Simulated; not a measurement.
# MgPr, a composed functional: a self-consistent calculation at fixed positions

Program: an electronic-structure code (development build), plane waves with its own PAW datasets. The cell is a known structure type with other elements put in, at an estimated volume. It was generated, and needn't be a real material.

## Input

Lengths are in Å, energies in eV and positions fractional. Keys for the starting density, mixing and convergence are left out.

```yaml
crystal:
  lattice:
    - [3.955559, 0.0, 0.0]
    - [0.0, 3.955559, 0.0]
    - [0.0, 0.0, 3.955559]
  atoms:
    - { symbol: Mg, position: [0.5, 0.5, 0.5], spin: 0.0 }
    - { symbol: Pr, position: [0.0, 0.0, 0.0], spin: 2.0 }
kpoints:
  mp_grid: { grid: [3, 3, 3], shift: [0, 0, 0] }
magnetization:
  spin_polarized: true
scf:
  occupations: { method: fermi_dirac }
hamiltonian:
  pseudopotentials: { kind: paw }
  xc:
    exchange: pbe
    correlation: pbe
    exx: { coeff: 0.147, omega: 0.315 }
basis:
  ecutwfc: 420
```

## Result

The hybrid ran on the mesh above. Its free energy and density were then corrected to a 5×5×5 mesh, by adding the change that a PBE run showed between the two meshes.

- Free energy: -8860.4546 eV per cell, -4430.2273 eV per atom (its zero depends on the PAW datasets)
- Valence electrons: 23
- Spin: collinear
- Total spin moment of the cell: about 2.8 μB

Electrons near each atom are the smooth valence density's integral over a sphere (radii in Å: Mg 1.40, Pr 1.40). The spheres may overlap, only waves up to 11 Å⁻¹ are summed, and the values aren't ionic charges. The spin moments are the program's own, from other spheres that don't overlap.

| Atom | Electrons | Spin moment, μB |
|---|---|---|
| Mg 1 | 8.89 | 0.00 |
| Pr 2 | 10.35 | 2.21 |

Long-wave Fourier components of the smooth valence density, as its integral over the cell times exp(-iG·r), in electrons:

| h k l | d, Å | Re | Im |
|---|---|---|---|
| 0 0 1 | 3.956 | -0.32 | 0.00 |
| 0 1 0 | 3.956 | -0.32 | 0.00 |
| 1 0 0 | 3.956 | -0.32 | 0.00 |
| 0 1 1 | 2.797 | 11.8 | 0.00 |
| 0 1 -1 | 2.797 | 11.8 | 0.00 |
| 1 0 1 | 2.797 | 11.8 | 0.00 |
| 1 0 -1 | 2.797 | 11.8 | 0.00 |
| 1 1 0 | 2.797 | 11.8 | 0.00 |
| 1 -1 0 | 2.797 | 11.8 | 0.00 |
| 1 1 1 | 2.284 | -2.65 | 0.00 |
| 1 1 -1 | 2.284 | -2.65 | 0.00 |
| 1 -1 1 | 2.284 | -2.66 | 0.00 |
| 1 -1 -1 | 2.284 | -2.66 | 0.00 |
| 0 0 2 | 1.978 | 8.22 | 0.00 |

This state isn't known to be the ground state. An open f shell has many self-consistent states, and a run often ends in a higher one.
